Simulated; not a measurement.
# TiOs, r2SCAN: a self-consistent calculation at fixed positions

Program: an electronic-structure code (development build), plane waves with its own PAW datasets. The cell matches entry 1523502 of the Crystallography Open Database, at 1.025 times its volume per atom.

## Input

Lengths are in Å, energies in eV and positions fractional. Keys for the starting density, mixing and convergence are left out.

```yaml
crystal:
  lattice:
    - [3.095699, 0.0, 0.0]
    - [0.0, 3.095699, 0.0]
    - [0.0, 0.0, 3.095699]
  atoms:
    - { symbol: Ti, position: [0.5, 0.5, 0.5] }
    - { symbol: Os, position: [0.0, 0.0, 0.0] }
kpoints:
  mp_grid: { grid: [6, 6, 6], shift: [0.0, 0.0, 0.0] }
magnetization:
  spin_polarized: false
scf:
  occupations: { method: fermi_dirac, width: 0.0314 }
  lower_state_search: "off"
hamiltonian:
  pseudopotentials: { kind: paw }
  xc: r2scan
basis:
  ecutwfc: 500
```

## Result

- Free energy: -13903.6164 eV per cell, -6951.8082 eV per atom (its zero depends on the PAW datasets)
- Energy extrapolated to zero smearing: -13903.6158 eV per cell
- Valence electrons: 28
- k-points at the start of the run: 20
- Spin: not polarised

Electrons near each atom are the smooth valence density's integral over a sphere (radii in Å: Ti 1.40, Os 1.40). The spheres may overlap, only waves up to 11 Å⁻¹ are summed, and the values aren't ionic charges.

| Atom | Electrons |
|---|---|
| Ti 1 | 11.26 |
| Os 2 | 14.99 |

Long-wave Fourier components of the smooth valence density, as its integral over the cell times exp(-iG·r), in electrons:

| h k l | d, Å | Re | Im |
|---|---|---|---|
| 0 0 1 | 3.096 | 1.94 | 0.00 |
| 0 1 0 | 3.096 | 1.94 | 0.00 |
| 1 0 0 | 3.096 | 1.94 | 0.00 |
| 0 1 1 | 2.189 | 11.2 | 0.00 |
| 0 1 -1 | 2.189 | 11.2 | 0.00 |
| 1 0 1 | 2.189 | 11.2 | 0.00 |
| 1 0 -1 | 2.189 | 11.2 | 0.00 |
| 1 1 0 | 2.189 | 11.2 | 0.00 |
| 1 -1 0 | 2.189 | 11.2 | 0.00 |
| 1 1 1 | 1.787 | -0.05 | 0.00 |
| 1 1 -1 | 1.787 | -0.05 | 0.00 |
| 1 -1 1 | 1.787 | -0.05 | 0.00 |
| 1 -1 -1 | 1.787 | -0.05 | 0.00 |
| 0 0 2 | 1.548 | 5.90 | 0.00 |

This state isn't known to be the ground state.
